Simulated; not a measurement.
# Zr4Ti4As3, a composed functional: a self-consistent calculation at fixed positions

Program: an electronic-structure code (development build), plane waves with its own PAW datasets. The cell is a crystal's, with a point defect. It was generated, and needn't be a real material.

## Input

Lengths are in Å, energies in eV and positions fractional. Keys for the starting density, mixing and convergence are left out.

```yaml
crystal:
  lattice:
    - [-0.057475, 7.723111, 0.090195]
    - [3.903689, -0.028738, 0.011373]
    - [1.915283, 1.828409, -7.386716]
  atoms:
    - { symbol: Zr, position: [0.156541, 0.32481, 0.363899] }
    - { symbol: Zr, position: [0.648025, 0.330444, 0.357525] }
    - { symbol: Zr, position: [0.342277, 0.698159, 0.661839] }
    - { symbol: Zr, position: [0.837988, 0.652348, 0.645484] }
    - { symbol: Ti, position: [0.238271, 0.995385, 0.98843] }
    - { symbol: Ti, position: [0.743986, 0.007494, 0.995638] }
    - { symbol: Ti, position: [0.005548, 0.50058, 0.999742] }
    - { symbol: Ti, position: [0.499652, 0.525349, 0.986308] }
    - { symbol: As, position: [0.058646, 0.140229, 0.744391] }
    - { symbol: As, position: [0.549268, 0.138557, 0.748621] }
    - { symbol: As, position: [0.93998, 0.887917, 0.249284] }
kpoints:
  mp_grid: { grid: [3, 5, 3], shift: [0.0, 0.0, 0.0] }
magnetization:
  spin_polarized: false
scf:
  occupations: { method: fermi_dirac, width: 0.0401 }
  lower_state_search: "off"
hamiltonian:
  pseudopotentials: { kind: paw }
  xc: { exchange: r2scan, correlation: pbe }
basis:
  ecutwfc: 500
```

## Result

- Free energy: -41393.7545 eV per cell, -3763.0686 eV per atom (its zero depends on the PAW datasets)
- Energy extrapolated to zero smearing: -41393.7225 eV per cell
- Valence electrons: 141
- k-points at the start of the run: 23
- Spin: not polarised

Electrons near each atom are the smooth valence density's integral over a sphere (radii in Å: Zr 1.40, Ti 1.40, As 1.40). The spheres may overlap, only waves up to 11 Å⁻¹ are summed, and the values aren't ionic charges.

| Atom | Electrons |
|---|---|
| Zr 1 | 9.80 |
| Zr 2 | 9.76 |
| Zr 3 | 9.98 |
| Zr 4 | 9.92 |
| Ti 5 | 11.06 |
| Ti 6 | 10.92 |
| Ti 7 | 11.04 |
| Ti 8 | 10.91 |
| As 9 | 14.49 |
| As 10 | 14.54 |
| As 11 | 14.41 |

Long-wave Fourier components of the smooth valence density, as its integral over the cell times exp(-iG·r), in electrons:

| h k l | d, Å | Re | Im |
|---|---|---|---|
| 1 0 0 | 7.515 | 12.3 | 3.78 |
| 0 0 1 | 7.413 | 17.7 | 17.1 |
| 1 0 1 | 6.016 | 6.42 | -14.1 |
| 1 0 -1 | 4.758 | -6.12 | 12.2 |
| 0 1 0 | 3.780 | 9.80 | -8.89 |
| 0 1 1 | 3.769 | 12.1 | 8.58 |
| 2 0 0 | 3.758 | 15.0 | -9.38 |
| 2 0 1 | 3.715 | 7.00 | 7.01 |
| 0 0 2 | 3.707 | -8.00 | 2.92 |
| 1 0 2 | 3.678 | -7.17 | -5.43 |
| 1 -1 0 | 3.478 | 9.18 | -3.66 |
| 1 1 1 | 3.433 | 13.9 | -4.50 |
| 1 -1 -1 | 3.308 | 2.12 | 13.2 |
| 1 1 0 | 3.284 | 4.83 | 6.19 |

This state isn't known to be the ground state.
